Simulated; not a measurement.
# Sb2Eu2Mn2F2, PBE: a self-consistent calculation at fixed positions

Program: an electronic-structure code (development build), plane waves with its own PAW datasets. The cell is strained, with displaced atoms. It was generated, and needn't be a real material.

## Input

Lengths are in Å, energies in eV and positions fractional. Keys for the starting density, mixing and convergence are left out.

```yaml
crystal:
  lattice:
    - [4.342934, -0.089763, -0.01872]
    - [-0.089763, 4.257626, 0.060252]
    - [-0.040962, 0.131844, 9.726887]
  atoms:
    - { symbol: Sb, position: [0.985881, 0.50811, 0.320439] }
    - { symbol: Sb, position: [0.511752, 0.003607, 0.671498] }
    - { symbol: Eu, position: [0.505225, 0.022555, 0.135022] }
    - { symbol: Eu, position: [0.992915, 0.500083, 0.855665] }
    - { symbol: Mn, position: [0.013665, 0.003573, 0.506995] }
    - { symbol: Mn, position: [0.498766, 0.485704, 0.49111] }
    - { symbol: F, position: [0.481746, 0.509965, 0.005184] }
    - { symbol: F, position: [0.971307, 0.995437, 0.00518] }
kpoints:
  mp_grid: { grid: [4, 4, 2], shift: [0.5, 0.5, 0.5] }
magnetization:
  spin_polarized: false
scf:
  occupations: { method: fermi_dirac }
  lower_state_search: "off"
hamiltonian:
  pseudopotentials: { kind: paw }
  xc: pbe
basis:
  ecutwfc: 420
```

## Result

- Free energy: -39907.7546 eV per cell, -4988.4693 eV per atom (its zero depends on the PAW datasets)
- Energy extrapolated to zero smearing: -39906.7067 eV per cell
- Valence electrons: 108
- k-points at the start of the run: 16
- Spin: not polarised

Electrons near each atom are the smooth valence density's integral over a sphere (radii in Å: Sb 1.40, Eu 1.40, Mn 1.40, F 0.96). The spheres may overlap, only waves up to 11 Å⁻¹ are summed, and the values aren't ionic charges.

| Atom | Electrons |
|---|---|
| Sb 1 | 13.17 |
| Sb 2 | 13.20 |
| Eu 3 | 14.68 |
| Eu 4 | 14.65 |
| Mn 5 | 14.20 |
| Mn 6 | 14.20 |
| F 7 | 6.70 |
| F 8 | 6.70 |

Long-wave Fourier components of the smooth valence density, as its integral over the cell times exp(-iG·r), in electrons:

| h k l | d, Å | Re | Im |
|---|---|---|---|
| 0 0 1 | 9.724 | -7.77 | -0.35 |
| 0 0 2 | 4.862 | 19.2 | -1.55 |
| 1 0 0 | 4.340 | -0.13 | 2.07 |
| 0 1 0 | 4.254 | -0.05 | -2.23 |
| 1 0 -1 | 3.974 | -0.16 | 1.22 |
| 1 0 1 | 3.952 | 0.02 | 1.43 |
| 0 1 1 | 3.937 | -0.66 | 3.12 |
| 0 1 -1 | 3.858 | 0.49 | -1.70 |
| 1 0 -2 | 3.250 | -1.79 | -34.9 |
| 0 1 2 | 3.246 | 0.15 | -38.1 |
| 0 0 3 | 3.241 | -9.51 | -1.67 |
| 1 0 2 | 3.225 | -2.23 | 31.2 |
| 0 1 -2 | 3.159 | 3.84 | 35.9 |
| 1 -1 0 | 3.103 | -5.91 | -2.06 |

This state isn't known to be the ground state.
